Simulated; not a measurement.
# Dy4Ge4Al2, r2SCAN: a self-consistent calculation at fixed positions

Program: an electronic-structure code (development build), plane waves with its own PAW datasets. The cell is strained, with displaced atoms. It was generated, and needn't be a real material.

## Input

Lengths are in Å, energies in eV and positions fractional. Keys for the starting density, mixing and convergence are left out.

```yaml
crystal:
  lattice:
    - [7.211332, -0.058679, -0.114993]
    - [-0.058679, 6.874145, 0.091603]
    - [-0.0703, 0.056, 4.161816]
  atoms:
    - { symbol: Dy, position: [0.138136, 0.670644, 0.522835] }
    - { symbol: Dy, position: [0.336349, 0.165721, 0.513855] }
    - { symbol: Dy, position: [0.83732, 0.372556, 0.459618] }
    - { symbol: Dy, position: [0.71119, 0.836394, 0.440362] }
    - { symbol: Ge, position: [0.625627, 0.070615, 0.988126] }
    - { symbol: Ge, position: [0.864649, 0.59006, 0.993509] }
    - { symbol: Ge, position: [0.372917, 0.90399, 0.071865] }
    - { symbol: Ge, position: [0.133091, 0.371345, 0.984841] }
    - { symbol: Al, position: [0.946558, 0.956964, 0.957658] }
    - { symbol: Al, position: [0.483516, 0.499069, 0.053408] }
kpoints:
  mp_grid: { grid: [3, 3, 4], shift: [0.0, 0.0, 0.5] }
magnetization:
  spin_polarized: false
scf:
  occupations: { method: fermi_dirac, width: 0.0683 }
  lower_state_search: standard
hamiltonian:
  pseudopotentials: { kind: paw }
  xc: r2scan
basis:
  ecutwfc: 500
```

## Result

- Free energy: -60749.0181 eV per cell, -6074.9018 eV per atom (its zero depends on the PAW datasets)
- Energy extrapolated to zero smearing: -60748.7209 eV per cell
- Valence electrons: 142
- k-points at the start of the run: 18
- Spin: not polarised

Electrons near each atom are the smooth valence density's integral over a sphere (radii in Å: Dy 1.40, Ge 1.40, Al 1.40). The spheres may overlap, only waves up to 11 Å⁻¹ are summed, and the values aren't ionic charges.

| Atom | Electrons |
|---|---|
| Dy 1 | 17.97 |
| Dy 2 | 17.95 |
| Dy 3 | 18.11 |
| Dy 4 | 18.15 |
| Ge 5 | 13.52 |
| Ge 6 | 13.55 |
| Ge 7 | 13.40 |
| Ge 8 | 13.24 |
| Al 9 | 2.19 |
| Al 10 | 1.88 |

Long-wave Fourier components of the smooth valence density, as the integral over the cell of the density times exp(-iG·r), in electrons:

| h k l | d, Å | Re | Im |
|---|---|---|---|
| 1 0 0 | 7.208 | 6.41 | 4.31 |
| 0 1 0 | 6.872 | -0.31 | 2.73 |
| 1 -1 0 | 5.014 | -33.4 | -7.65 |
| 1 1 0 | 4.934 | -48.7 | 2.08 |
| 0 0 1 | 4.159 | -12.9 | -8.67 |
| 1 0 -1 | 3.654 | -13.1 | -5.05 |
| 2 0 0 | 3.604 | -29.2 | 5.38 |
| 0 1 1 | 3.600 | 8.13 | -6.67 |
| 1 0 1 | 3.553 | 1.28 | 3.54 |
| 0 1 -1 | 3.517 | -1.10 | 1.73 |
| 0 2 0 | 3.436 | -5.13 | 5.57 |
| 1 -1 -1 | 3.269 | -10.2 | 8.18 |
| 2 -1 0 | 3.213 | -14.8 | 0.86 |
| 1 1 -1 | 3.185 | 2.10 | -7.60 |

This state isn't known to be the ground state. Spin polarisation was switched off, and a magnetic state may lie much lower.
